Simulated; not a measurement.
# Te2OsSc6, BLYP: a self-consistent calculation at fixed positions

Program: an electronic-structure code (development build), plane waves with its own PAW datasets. The cell matches entry 4344168 of the Crystallography Open Database, at 1.048 times its volume per atom.

## Input

Lengths are in Å, energies in eV and positions fractional. Keys for the starting density, mixing and convergence are left out.

```yaml
crystal:
  lattice:
    - [7.74787783, 0.0, 0.0]
    - [-3.87393891, 6.70986334, 0.0]
    - [0.0, 0.0, 3.92523927]
  atoms:
    - { symbol: Te, position: [0.3333, 0.6667, 0.0] }
    - { symbol: Te, position: [0.6667, 0.3333, 0.0] }
    - { symbol: Os, position: [0.0, 0.0, 0.5] }
    - { symbol: Sc, position: [0.6126, 0.0, 0.5] }
    - { symbol: Sc, position: [0.3874, 0.3874, 0.5] }
    - { symbol: Sc, position: [0.0, 0.6126, 0.5] }
    - { symbol: Sc, position: [0.2386, 0.0, 0.0] }
    - { symbol: Sc, position: [0.7614, 0.7614, 0.0] }
    - { symbol: Sc, position: [0.0, 0.2386, 0.0] }
kpoints:
  mp_grid: { grid: [3, 3, 5], shift: [0.0, 0.0, 0.0] }
magnetization:
  spin_polarized: false
scf:
  occupations: { method: fermi_dirac, width: 0.0679 }
hamiltonian:
  pseudopotentials: { kind: paw }
  xc: blyp
basis:
  ecutwfc: 420
```

## Result

- Free energy: -38260.9763 eV per cell, -4251.2196 eV per atom (its zero depends on the PAW datasets)
- Energy extrapolated to zero smearing: -38260.8939 eV per cell
- Valence electrons: 114
- k-points at the start of the run: 12
- Spin: not polarised

Electrons near each atom are the smooth valence density's integral over a sphere (radii in Å: Te 1.40, Os 1.40, Sc 1.40). The spheres may overlap, only waves up to 11 Å⁻¹ are summed, and the values aren't ionic charges.

| Atom | Electrons |
|---|---|
| Te 1 | 14.31 |
| Te 2 | 14.31 |
| Os 3 | 14.94 |
| Sc 4 | 9.51 |
| Sc 5 | 9.51 |
| Sc 6 | 9.51 |
| Sc 7 | 9.69 |
| Sc 8 | 9.69 |
| Sc 9 | 9.69 |

Long-wave Fourier components of the smooth valence density, as its integral over the cell times exp(-iG·r), in electrons:

| h k l | d, Å | Re | Im |
|---|---|---|---|
| 1 0 0 | 6.710 | 6.25 | 0.00 |
| 0 1 0 | 6.710 | 6.25 | 0.00 |
| 1 -1 0 | 6.710 | 6.23 | 0.00 |
| 0 0 1 | 3.925 | 11.4 | 0.00 |
| 1 1 0 | 3.874 | 17.2 | 3.30 |
| 1 -2 0 | 3.874 | 17.2 | 3.30 |
| 2 -1 0 | 3.874 | 17.2 | -3.30 |
| 1 0 1 | 3.388 | -9.04 | 0.00 |
| 1 0 -1 | 3.388 | -9.04 | 0.00 |
| 0 1 1 | 3.388 | -9.04 | 0.00 |
| 0 1 -1 | 3.388 | -9.04 | 0.00 |
| 1 -1 1 | 3.388 | -9.06 | 0.00 |
| 1 -1 -1 | 3.388 | -9.06 | 0.00 |
| 2 0 0 | 3.355 | 1.94 | 0.00 |

This state isn't known to be the ground state.
